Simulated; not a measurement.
# Y2Ru2Sb2O2, PBE: a self-consistent calculation at fixed positions

Program: an electronic-structure code (development build), plane waves with its own PAW datasets. The cell is a known structure type with other elements put in, then strained and with its atoms displaced. It was generated, and needn't be a real material.

## Input

Lengths are in Å, energies in eV and positions fractional. Keys for the starting density, mixing and convergence are left out.

```yaml
crystal:
  lattice:
    - [4.223424, 0.071701, 0.001516]
    - [0.071701, 4.004406, 0.02352]
    - [0.00304, 0.047159, 8.214999]
  atoms:
    - { symbol: "Y", position: [0.240982, 0.252084, 0.129427] }
    - { symbol: "Y", position: [0.755385, 0.762593, 0.863794] }
    - { symbol: Ru, position: [0.756699, 0.253558, 0.501467] }
    - { symbol: Ru, position: [0.254823, 0.745842, 0.495319] }
    - { symbol: Sb, position: [0.245938, 0.25023, 0.670359] }
    - { symbol: Sb, position: [0.737971, 0.753604, 0.330515] }
    - { symbol: O, position: [0.744783, 0.253527, 0.003317] }
    - { symbol: O, position: [0.244705, 0.74136, 0.004283] }
kpoints:
  mp_grid: { grid: [4, 5, 3], shift: [0.0, 0.0, 0.5] }
magnetization:
  spin_polarized: false
scf:
  occupations: { method: cold, width: 0.2963 }
  lower_state_search: "off"
hamiltonian:
  pseudopotentials: { kind: paw }
  xc: pbe
basis:
  ecutwfc: 420
```

## Result

- Free energy: -33565.8589 eV per cell, -4195.7324 eV per atom (its zero depends on the PAW datasets)
- Energy extrapolated to zero smearing: -33565.8877 eV per cell
- Valence electrons: 96
- k-points at the start of the run: 31
- Spin: not polarised

Electrons near each atom are the smooth valence density's integral over a sphere (radii in Å: Y 1.40, Ru 1.40, Sb 1.40, O 0.95). The spheres may overlap, only waves up to 11 Å⁻¹ are summed, and the values aren't ionic charges.

| Atom | Electrons |
|---|---|
| Y 1 | 8.92 |
| Y 2 | 8.85 |
| Ru 3 | 15.56 |
| Ru 4 | 15.56 |
| Sb 5 | 13.64 |
| Sb 6 | 13.67 |
| O 7 | 5.68 |
| O 8 | 5.69 |

Long-wave Fourier components of the smooth valence density, as its integral over the cell times exp(-iG·r), in electrons:

| h k l | d, Å | Re | Im |
|---|---|---|---|
| 0 0 1 | 8.215 | -18.5 | -0.27 |
| 1 0 0 | 4.221 | 0.24 | -0.04 |
| 0 0 2 | 4.107 | 21.6 | -0.02 |
| 0 1 0 | 4.002 | -0.29 | -0.05 |
| 1 0 1 | 3.755 | 8.71 | 0.58 |
| 1 0 -1 | 3.754 | -7.66 | -1.08 |
| 0 1 1 | 3.615 | 9.37 | -0.03 |
| 0 1 -1 | 3.582 | -8.69 | -0.51 |
| 1 1 0 | 2.956 | 0.35 | -0.55 |
| 1 0 2 | 2.944 | -24.0 | -1.22 |
| 1 0 -2 | 2.943 | 24.5 | 0.56 |
| 0 1 2 | 2.883 | -26.0 | 0.28 |
| 1 -1 0 | 2.855 | -0.43 | 2.21 |
| 0 1 -2 | 2.850 | 23.8 | -0.98 |

This state isn't known to be the ground state.
